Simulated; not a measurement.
# CB2TbNi2, PBE: a self-consistent calculation at fixed positions

Program: an electronic-structure code (development build), plane waves with its own PAW datasets. The cell is strained, with displaced atoms. It was generated, and needn't be a real material.

## Input

Lengths are in Å, energies in eV and positions fractional. Keys for the starting density, mixing and convergence are left out.

```yaml
crystal:
  lattice:
    - [0.02995, 3.52574, -0.034586]
    - [3.529908, 0.02995, 0.043435]
    - [1.715965, 1.828776, -5.242739]
  atoms:
    - { symbol: C, position: [0.970594, 0.982459, 0.011449] }
    - { symbol: B, position: [0.120036, 0.153722, 0.731626] }
    - { symbol: B, position: [0.860386, 0.857545, 0.29097] }
    - { symbol: Tb, position: [0.503047, 0.48506, 0.985194], spin: 0.0 }
    - { symbol: Ni, position: [0.764265, 0.283924, 0.480155], spin: -4.47 }
    - { symbol: Ni, position: [0.225222, 0.746311, 0.50644], spin: 4.47 }
kpoints:
  mp_grid: { grid: [5, 5, 4], shift: [0.5, 0.5, 0.5] }
magnetization:
  spin_polarized: true
scf:
  occupations: { method: fermi_dirac, width: 0.0717 }
  lower_state_search: "off"
hamiltonian:
  pseudopotentials: { kind: paw }
  xc: pbe
basis:
  ecutwfc: 420
```

## Result

- Free energy: -22188.7074 eV per cell, -3698.1179 eV per atom (its zero depends on the PAW datasets)
- Valence electrons: 65
- Spin: collinear
- Total spin moment of the cell: about -5.9 μB

Electrons near each atom are the smooth valence density's integral over a sphere (radii in Å: C 1.06, B 1.15, Tb 1.40, Ni 1.38). The spheres may overlap, only waves up to 11 Å⁻¹ are summed, and the values aren't ionic charges. The spin moments are the program's own, from other spheres that don't overlap.

| Atom | Electrons | Spin moment, μB |
|---|---|---|
| C 1 | 4.32 | 0.01 |
| B 2 | 3.34 | 0.01 |
| B 3 | 3.50 | 0.01 |
| Tb 4 | 16.92 | -5.83 |
| Ni 5 | 18.17 | -0.04 |
| Ni 6 | 18.17 | -0.04 |

Long-wave Fourier components of the smooth valence density, as its integral over the cell times exp(-iG·r), in electrons:

| h k l | d, Å | Re | Im |
|---|---|---|---|
| 0 0 1 | 5.245 | -14.3 | -0.09 |
| 0 1 0 | 3.370 | -11.3 | -0.63 |
| 1 0 1 | 3.361 | -9.06 | -0.73 |
| 1 0 0 | 3.321 | -4.09 | 0.99 |
| 0 1 1 | 3.320 | -6.36 | -2.52 |
| 0 0 2 | 2.623 | 35.0 | 4.01 |
| 1 1 1 | 2.516 | -10.7 | 2.47 |
| 0 1 -1 | 2.515 | -4.83 | -0.38 |
| 1 0 2 | 2.507 | -10.6 | -1.51 |
| 1 -1 0 | 2.473 | -10.7 | -3.88 |
| 1 0 -1 | 2.458 | -14.3 | 1.40 |
| 0 1 2 | 2.454 | -7.76 | -2.45 |
| 1 1 0 | 2.271 | 32.5 | -0.22 |
| 1 1 2 | 2.265 | 32.8 | 3.06 |

This state isn't known to be the ground state. An open f shell has many self-consistent states, and a run often ends in a higher one.
